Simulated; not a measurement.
# MnNbF6, PBE: a self-consistent calculation at fixed positions

Program: an electronic-structure code (development build), plane waves with its own PAW datasets. The cell matches entry 1507759 of the Crystallography Open Database, at 1.037 times its volume per atom.

## Input

Lengths are in Å, energies in eV and positions fractional. Keys for the starting density, mixing and convergence are left out.

```yaml
crystal:
  lattice:
    - [5.451275, 0.0, 0.0]
    - [-2.725637, 4.720946, 0.0]
    - [0.0, -3.147294, 4.858741]
  atoms:
    - { symbol: Mn, position: [0.5, 0.0, 0.5] }
    - { symbol: Nb, position: [0.0, 0.0, 0.0] }
    - { symbol: F, position: [0.3427, 0.4819, 0.2427] }
    - { symbol: F, position: [0.7608, 0.1035, 0.2427] }
    - { symbol: F, position: [0.1392, 0.9, 0.2427] }
    - { symbol: F, position: [0.6573, 0.5181, 0.7573] }
    - { symbol: F, position: [0.2392, 0.8965, 0.7573] }
    - { symbol: F, position: [0.8608, 0.1, 0.7573] }
kpoints:
  mp_grid: { grid: [4, 5, 4], shift: [0.5, 0.0, 0.5] }
magnetization:
  spin_polarized: true
  magnetic_field: 33.31
scf:
  occupations: { method: fermi_dirac }
hamiltonian:
  pseudopotentials: { kind: paw }
  xc: pbe
basis:
  ecutwfc: 420
```

## Result

- Free energy: -13306.7620 eV per cell, -1663.3452 eV per atom (its zero depends on the PAW datasets)
- Energy extrapolated to zero smearing: -13306.6787 eV per cell
- Valence electrons: 70
- k-points at the start of the run: 40
- Spin: collinear
- Total spin moment of the cell: about 4.0 μB

Electrons near each atom are the smooth valence density's integral over a sphere (radii in Å: Mn 1.40, Nb 1.40, F 0.96). The spheres may overlap, only waves up to 11 Å⁻¹ are summed, and the values aren't ionic charges. The spin moments are the program's own, from other spheres that don't overlap.

| Atom | Electrons | Spin moment, μB |
|---|---|---|
| Mn 1 | 14.00 | 4.17 |
| Nb 2 | 11.71 | -0.45 |
| F 3 | 6.73 | 0.02 |
| F 4 | 6.73 | 0.02 |
| F 5 | 6.73 | 0.02 |
| F 6 | 6.73 | 0.02 |
| F 7 | 6.73 | 0.02 |
| F 8 | 6.73 | 0.02 |

Long-wave Fourier components of the smooth valence density, as the integral over the cell of the density times exp(-iG·r), in electrons:

| h k l | d, Å | Re | Im |
|---|---|---|---|
| 0 0 1 | 4.859 | -1.26 | 0.00 |
| 0 1 -1 | 4.491 | -1.13 | 0.00 |
| 1 0 0 | 4.491 | -1.13 | 0.00 |
| 1 -1 0 | 4.491 | -1.13 | 0.00 |
| 1 0 -1 | 3.962 | 27.5 | 0.00 |
| 1 -1 1 | 3.962 | 27.5 | 0.00 |
| 0 1 0 | 3.962 | 27.5 | 0.00 |
| 0 1 -2 | 2.885 | 10.0 | 0.00 |
| 1 0 1 | 2.885 | 10.0 | 0.00 |
| 1 -1 -1 | 2.885 | 10.0 | 0.00 |
| 1 1 -1 | 2.726 | 2.22 | 0.00 |
| 1 -2 1 | 2.726 | 2.22 | 0.00 |
| 2 -1 0 | 2.726 | 2.22 | 0.00 |
| 1 0 -2 | 2.480 | -4.82 | 0.00 |

This state isn't known to be the ground state.
